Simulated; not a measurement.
# Er3Ge2NiSn3, a composed functional: a self-consistent calculation at fixed positions

Program: an electronic-structure code (development build), plane waves with its own PAW datasets. The cell is a known structure type with other elements put in, then strained and with its atoms displaced. It was generated, and needn't be a real material.

## Input

Lengths are in Å, energies in eV and positions fractional. Keys for the starting density, mixing and convergence are left out.

```yaml
crystal:
  lattice:
    - [7.17486, 0.01374, -0.008793]
    - [-3.57553, 6.22188, 0.021052]
    - [-0.005336, 0.01167, 4.362129]
  atoms:
    - { symbol: Er, position: [0.999891, 0.415809, 0.488892] }
    - { symbol: Er, position: [0.423943, 0.997894, 0.495291] }
    - { symbol: Er, position: [0.587174, 0.590514, 0.503012] }
    - { symbol: Ge, position: [0.668766, 0.32501, 0.985875] }
    - { symbol: Ge, position: [0.327011, 0.658946, 0.001676] }
    - { symbol: Ni, position: [0.009798, 0.01279, 0.495601] }
    - { symbol: Sn, position: [0.757494, 0.993734, 0.006511] }
    - { symbol: Sn, position: [0.242249, 0.24809, 0.011622] }
    - { symbol: Sn, position: [0.004121, 0.769965, 0.009959] }
kpoints:
  mp_grid: { grid: [3, 3, 4], shift: [0.0, 0.0, 0.5] }
magnetization:
  spin_polarized: false
scf:
  occupations: { method: fermi_dirac }
  lower_state_search: standard
hamiltonian:
  pseudopotentials: { kind: paw }
  xc: { exchange: r2scan, correlation: pbesol }
basis:
  ecutwfc: 500
```

## Result

- Free energy: -68938.5437 eV per cell, -7659.8382 eV per atom (its zero depends on the PAW datasets)
- Energy extrapolated to zero smearing: -68937.9705 eV per cell
- Valence electrons: 154
- k-points at the start of the run: 18
- Spin: not polarised

Electrons near each atom are the smooth valence density's integral over a sphere (radii in Å: Er 1.40, Ge 1.40, Ni 1.38, Sn 1.40). The spheres may overlap, only waves up to 11 Å⁻¹ are summed, and the values aren't ionic charges.

| Atom | Electrons |
|---|---|
| Er 1 | 20.02 |
| Er 2 | 20.01 |
| Er 3 | 20.02 |
| Ge 4 | 13.12 |
| Ge 5 | 13.17 |
| Ni 6 | 17.62 |
| Sn 7 | 12.36 |
| Sn 8 | 12.36 |
| Sn 9 | 12.33 |

Long-wave Fourier components of the smooth valence density, as its integral over the cell times exp(-iG·r), in electrons:

| h k l | d, Å | Re | Im |
|---|---|---|---|
| 0 1 0 | 6.229 | 4.05 | -0.69 |
| 1 0 0 | 6.228 | 3.41 | -0.30 |
| 1 -1 0 | 6.207 | 3.00 | 2.77 |
| 0 0 1 | 4.362 | -13.8 | -2.81 |
| 1 1 0 | 3.600 | 7.11 | -12.9 |
| 1 -2 0 | 3.588 | 7.93 | -13.8 |
| 2 -1 0 | 3.587 | 10.0 | 10.6 |
| 0 1 1 | 3.582 | -3.28 | -0.78 |
| 1 -1 -1 | 3.577 | -3.77 | -0.75 |
| 1 0 1 | 3.574 | -4.35 | -2.89 |
| 1 0 -1 | 3.572 | -1.06 | 1.95 |
| 0 1 -1 | 3.564 | -3.48 | 1.22 |
| 1 -1 1 | 3.561 | -1.66 | -0.63 |
| 0 2 0 | 3.114 | 23.9 | -0.82 |

This state isn't known to be the ground state.
